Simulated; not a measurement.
# Hf2I8, r2SCAN: a self-consistent calculation at fixed positions

Program: an electronic-structure code (development build), plane waves with its own PAW datasets. The cell is a known structure type with other elements put in, then strained and with its atoms displaced. It was generated, and needn't be a real material.

## Input

Lengths are in Å, energies in eV and positions fractional. Keys for the starting density, mixing and convergence are left out.

```yaml
crystal:
  lattice:
    - [7.292459, 0.08638, 0.051904]
    - [0.100715, 8.536774, 0.10565]
    - [-2.284358, 0.056302, 6.729159]
  atoms:
    - { symbol: Hf, position: [0.504328, 0.335058, 0.250229] }
    - { symbol: Hf, position: [0.493506, 0.66598, 0.751354] }
    - { symbol: I, position: [0.283396, 0.610247, 0.000496] }
    - { symbol: I, position: [0.721681, 0.61098, 0.492126] }
    - { symbol: I, position: [0.724886, 0.39061, 0.989159] }
    - { symbol: I, position: [0.274649, 0.389529, 0.508303] }
    - { symbol: I, position: [0.243656, 0.140384, 0.021003] }
    - { symbol: I, position: [0.743426, 0.134124, 0.471716] }
    - { symbol: I, position: [0.741353, 0.864728, 0.961625] }
    - { symbol: I, position: [0.239947, 0.864092, 0.51389] }
kpoints:
  mp_grid: { grid: [3, 2, 3], shift: [0.5, 0.0, 0.0] }
magnetization:
  spin_polarized: false
scf:
  occupations: { method: cold, width: 0.0287 }
  lower_state_search: "off"
hamiltonian:
  pseudopotentials: { kind: paw }
  xc: r2scan
basis:
  ecutwfc: 500
```

## Result

- Free energy: -91700.5158 eV per cell, -9170.0516 eV per atom (its zero depends on the PAW datasets)
- Energy extrapolated to zero smearing: -91700.5158 eV per cell
- Valence electrons: 188
- k-points at the start of the run: 10
- Spin: not polarised

Electrons near each atom are the smooth valence density's integral over a sphere (radii in Å: Hf 1.40, I 1.40). The spheres may overlap, only waves up to 11 Å⁻¹ are summed, and the values aren't ionic charges.

| Atom | Electrons |
|---|---|
| Hf 1 | 23.85 |
| Hf 2 | 23.89 |
| I 3 | 15.19 |
| I 4 | 15.14 |
| I 5 | 15.15 |
| I 6 | 15.14 |
| I 7 | 15.13 |
| I 8 | 15.19 |
| I 9 | 15.16 |
| I 10 | 15.16 |

Long-wave Fourier components of the smooth valence density, as its integral over the cell times exp(-iG·r), in electrons:

| h k l | d, Å | Re | Im |
|---|---|---|---|
| 0 1 0 | 8.533 | -31.8 | -0.02 |
| 1 0 0 | 6.920 | -57.6 | -0.26 |
| 0 0 1 | 6.744 | -0.11 | 1.29 |
| 1 0 -1 | 5.835 | -1.61 | 0.25 |
| 1 1 0 | 5.456 | 30.9 | -0.16 |
| 0 1 1 | 5.355 | -44.2 | -0.95 |
| 1 -1 0 | 5.297 | 29.2 | 1.14 |
| 0 1 -1 | 5.229 | 42.6 | -0.10 |
| 1 1 -1 | 4.826 | -41.3 | -1.28 |
| 1 -1 -1 | 4.807 | 45.4 | 1.29 |
| 0 2 0 | 4.266 | -18.2 | 0.19 |
| 1 0 1 | 4.212 | -0.60 | -0.18 |
| 1 1 1 | 3.828 | 26.5 | -3.34 |
| 1 -1 1 | 3.727 | -29.4 | 3.09 |

This state isn't known to be the ground state.
